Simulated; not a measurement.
# O8Ge2Ni4, r2SCAN: a self-consistent calculation at fixed positions

Program: an electronic-structure code (development build), plane waves with its own PAW datasets. The cell is a known structure type with other elements put in, then strained and with its atoms displaced. It was generated, and needn't be a real material.

## Input

Lengths are in Å, energies in eV and positions fractional. Keys for the starting density, mixing and convergence are left out.

```yaml
crystal:
  lattice:
    - [-2.985262, 4.712777, -0.064288]
    - [2.977559, -0.074482, 5.097806]
    - [2.92587, 4.675766, -0.038999]
  atoms:
    - { symbol: O, position: [0.290051, 0.076116, 0.172137] }
    - { symbol: O, position: [0.783731, 0.089629, 0.235032] }
    - { symbol: O, position: [0.241099, 0.41111, 0.778837] }
    - { symbol: O, position: [0.176729, 0.411226, 0.295644] }
    - { symbol: O, position: [0.708021, 0.918114, 0.822748] }
    - { symbol: O, position: [0.206295, 0.911878, 0.751479] }
    - { symbol: O, position: [0.766357, 0.577063, 0.207908] }
    - { symbol: O, position: [0.831489, 0.59169, 0.704324] }
    - { symbol: Ge, position: [0.134132, 0.255187, 0.122933] }
    - { symbol: Ge, position: [0.882097, 0.74956, 0.870538] }
    - { symbol: Ni, position: [0.450466, 0.251061, 0.445881] }
    - { symbol: Ni, position: [0.803596, 0.245998, 0.802926] }
    - { symbol: Ni, position: [0.555511, 0.751976, 0.549082] }
    - { symbol: Ni, position: [0.205431, 0.751623, 0.201527] }
kpoints:
  mp_grid: { grid: [4, 4, 4], shift: [0.5, 0.0, 0.5] }
magnetization:
  spin_polarized: false
scf:
  occupations: { method: fermi_dirac }
  lower_state_search: "off"
hamiltonian:
  pseudopotentials: { kind: paw }
  xc: r2scan
basis:
  ecutwfc: 500
```

## Result

- Free energy: -36521.8865 eV per cell, -2608.7062 eV per atom (its zero depends on the PAW datasets)
- Energy extrapolated to zero smearing: -36521.7165 eV per cell
- Valence electrons: 148
- k-points at the start of the run: 32
- Spin: not polarised

Electrons near each atom are the smooth valence density's integral over a sphere (radii in Å: O 0.95, Ge 1.40, Ni 1.38). The spheres may overlap, only waves up to 11 Å⁻¹ are summed, and the values aren't ionic charges.

| Atom | Electrons |
|---|---|
| O 1 | 5.98 |
| O 2 | 5.89 |
| O 3 | 5.91 |
| O 4 | 6.03 |
| O 5 | 5.92 |
| O 6 | 6.06 |
| O 7 | 5.96 |
| O 8 | 6.04 |
| Ge 9 | 17.58 |
| Ge 10 | 18.29 |
| Ni 11 | 17.87 |
| Ni 12 | 17.78 |
| Ni 13 | 17.73 |
| Ni 14 | 17.87 |

Long-wave Fourier components of the smooth valence density, as the integral over the cell of the density times exp(-iG·r), in electrons:

| h k l | d, Å | Re | Im |
|---|---|---|---|
| 0 1 0 | 5.084 | 0.43 | -0.10 |
| 1 0 1 | 4.693 | -0.67 | 2.03 |
| 1 -1 0 | 4.543 | 1.01 | -0.09 |
| 0 0 1 | 4.476 | 0.87 | -0.06 |
| 1 0 0 | 4.475 | 1.59 | -0.61 |
| 0 1 1 | 4.460 | -1.94 | -0.27 |
| 1 -1 1 | 3.487 | -11.0 | 1.08 |
| 1 1 1 | 3.411 | 9.24 | -0.47 |
| 1 -1 -1 | 2.955 | -0.31 | -0.93 |
| 1 -2 0 | 2.836 | -10.6 | 0.95 |
| 0 1 -1 | 2.807 | 9.21 | -1.49 |
| 0 2 1 | 2.795 | -6.57 | -1.29 |
| 1 1 0 | 2.787 | -8.82 | 0.76 |
| 2 -1 1 | 2.697 | 49.6 | -2.67 |

This state isn't known to be the ground state. Spin polarisation was switched off, and a magnetic state may lie much lower.
